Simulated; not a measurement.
# La2As3SbHf2, LDA with spin-orbit coupling: a self-consistent calculation at fixed positions

Program: an electronic-structure code (development build), plane waves with its own PAW datasets. The cell is a crystal's, with a point defect. It was generated, and needn't be a real material.

## Input

Lengths are in Å, energies in eV and positions fractional. Keys for the starting density, mixing and convergence are left out.

```yaml
crystal:
  lattice:
    - [4.156193, -0.037785, 0.014374]
    - [-0.037785, 4.200296, -0.116051]
    - [0.03653, -0.294932, 10.172961]
  atoms:
    - { symbol: La, position: [0.254431, 0.239432, 0.234632] }
    - { symbol: La, position: [0.777398, 0.712449, 0.75986] }
    - { symbol: As, position: [0.729919, 0.205351, 0.008676] }
    - { symbol: Sb, position: [0.283684, 0.721158, 0.993713] }
    - { symbol: As, position: [0.731958, 0.717008, 0.33829] }
    - { symbol: As, position: [0.236084, 0.235366, 0.672615] }
    - { symbol: Hf, position: [0.757097, 0.249153, 0.490971] }
    - { symbol: Hf, position: [0.227799, 0.732111, 0.471789] }
kpoints:
  mp_grid: { grid: [4, 4, 2], shift: [0.0, 0.0, 0.0] }
magnetization:
  noncollinear: true
  spin_orbit: true
scf:
  occupations: { method: fermi_dirac, width: 0.0238 }
hamiltonian:
  pseudopotentials: { kind: paw_fr }
  xc: lda
basis:
  ecutwfc: 420
```

## Result

- Free energy: -63817.4756 eV per cell, -7977.1844 eV per atom (its zero depends on the PAW datasets)
- Energy extrapolated to zero smearing: -63817.4695 eV per cell
- Valence electrons: 134
- k-points at the start of the run: 20
- Spin: spinor wavefunctions, with every site's spin moment under 0.01 μB

Electrons near each atom are the smooth valence density's integral over a sphere (radii in Å: La 1.40, As 1.40, Sb 1.40, Hf 1.40). The spheres may overlap, only waves up to 11 Å⁻¹ are summed, and the values aren't ionic charges.

| Atom | Electrons |
|---|---|
| La 1 | 8.38 |
| La 2 | 8.32 |
| As 3 | 14.03 |
| Sb 4 | 13.21 |
| As 5 | 14.65 |
| As 6 | 14.28 |
| Hf 7 | 24.36 |
| Hf 8 | 24.45 |

Long-wave Fourier components of the smooth valence density, as its integral over the cell times exp(-iG·r), in electrons:

| h k l | d, Å | Re | Im |
|---|---|---|---|
| 0 0 1 | 10.161 | -33.7 | -5.53 |
| 0 0 2 | 5.080 | 40.2 | 10.2 |
| 0 1 0 | 4.195 | -3.39 | -1.10 |
| 1 0 0 | 4.156 | 0.60 | 1.02 |
| 0 1 -1 | 3.957 | -5.69 | -2.41 |
| 1 0 1 | 3.855 | 0.26 | 2.41 |
| 1 0 -1 | 3.838 | -14.4 | -2.84 |
| 0 1 1 | 3.802 | 14.1 | 0.35 |
| 0 0 3 | 3.387 | 4.78 | -15.8 |
| 0 1 -2 | 3.328 | 26.5 | 3.65 |
| 1 0 2 | 3.227 | -14.1 | 2.92 |
| 1 0 -2 | 3.207 | 12.6 | 4.44 |
| 0 1 2 | 3.148 | -24.4 | -4.62 |
| 1 -1 0 | 2.979 | -25.0 | 2.37 |

This state isn't known to be the ground state.
